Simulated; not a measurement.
# Sc6PdTe2Se, PBE: a self-consistent calculation at fixed positions

Program: an electronic-structure code (development build), plane waves with its own PAW datasets. The cell is a crystal's, with a point defect. It was generated, and needn't be a real material.

## Input

Lengths are in Å, energies in eV and positions fractional. Keys for the starting density, mixing and convergence are left out.

```yaml
crystal:
  lattice:
    - [4.031011, 7.079217, 0.040521]
    - [-4.112436, 7.126227, 0.033325]
    - [0.003578, 0.021201, 4.019428]
  atoms:
    - { symbol: Sc, position: [0.227539, 0.748177, 0.980314] }
    - { symbol: Sc, position: [0.760922, 0.008331, 0.041185] }
    - { symbol: Sc, position: [0.994857, 0.239709, 0.001019] }
    - { symbol: Sc, position: [0.608893, 0.389441, 0.494983] }
    - { symbol: Sc, position: [0.396548, 0.006623, 0.490859] }
    - { symbol: Sc, position: [0.009833, 0.606512, 0.47921] }
    - { symbol: Pd, position: [0.999015, 0.001388, 0.527136] }
    - { symbol: Te, position: [0.351336, 0.337174, 0.995059] }
    - { symbol: Te, position: [0.666844, 0.667012, 0.004216] }
    - { symbol: Se, position: [0.909422, 0.402486, 0.487289] }
kpoints:
  mp_grid: { grid: [3, 3, 5], shift: [0.5, 0.5, 0.0] }
magnetization:
  spin_polarized: false
scf:
  occupations: { method: fermi_dirac }
  lower_state_search: "off"
hamiltonian:
  pseudopotentials: { kind: paw }
  xc: pbe
basis:
  ecutwfc: 420
```

## Result

- Free energy: -39221.4400 eV per cell, -3922.1440 eV per atom (its zero depends on the PAW datasets)
- Energy extrapolated to zero smearing: -39221.2663 eV per cell
- Valence electrons: 132
- k-points at the start of the run: 23
- Spin: not polarised

Electrons near each atom are the smooth valence density's integral over a sphere (radii in Å: Sc 1.40, Pd 1.40, Te 1.40, Se 1.40). The spheres may overlap, only waves up to 11 Å⁻¹ are summed, and the values aren't ionic charges.

| Atom | Electrons |
|---|---|
| Sc 1 | 9.44 |
| Sc 2 | 9.46 |
| Sc 3 | 9.99 |
| Sc 4 | 9.53 |
| Sc 5 | 9.31 |
| Sc 6 | 9.75 |
| Pd 7 | 17.35 |
| Te 8 | 14.17 |
| Te 9 | 14.16 |
| Se 10 | 15.82 |

Long-wave Fourier components of the smooth valence density, as its integral over the cell times exp(-iG·r), in electrons:

| h k l | d, Å | Re | Im |
|---|---|---|---|
| 1 1 0 | 7.102 | 4.74 | -10.4 |
| 0 1 0 | 7.100 | -5.18 | -9.53 |
| 1 0 0 | 7.030 | 19.7 | 9.06 |
| 1 2 0 | 4.114 | 15.7 | 7.46 |
| 2 1 0 | 4.073 | 25.8 | -11.4 |
| 1 -1 0 | 4.072 | 6.13 | -2.75 |
| 0 0 1 | 4.019 | -3.56 | -1.37 |
| 2 2 0 | 3.551 | -5.30 | 12.4 |
| 0 2 0 | 3.550 | 9.67 | 9.05 |
| 2 0 0 | 3.515 | 13.3 | 10.4 |
| 1 1 1 | 3.514 | -4.62 | 15.7 |
| 0 1 1 | 3.503 | -3.30 | 8.69 |
| 1 0 1 | 3.499 | -18.2 | -4.65 |
| 0 1 -1 | 3.492 | -2.08 | 5.37 |

This state isn't known to be the ground state.
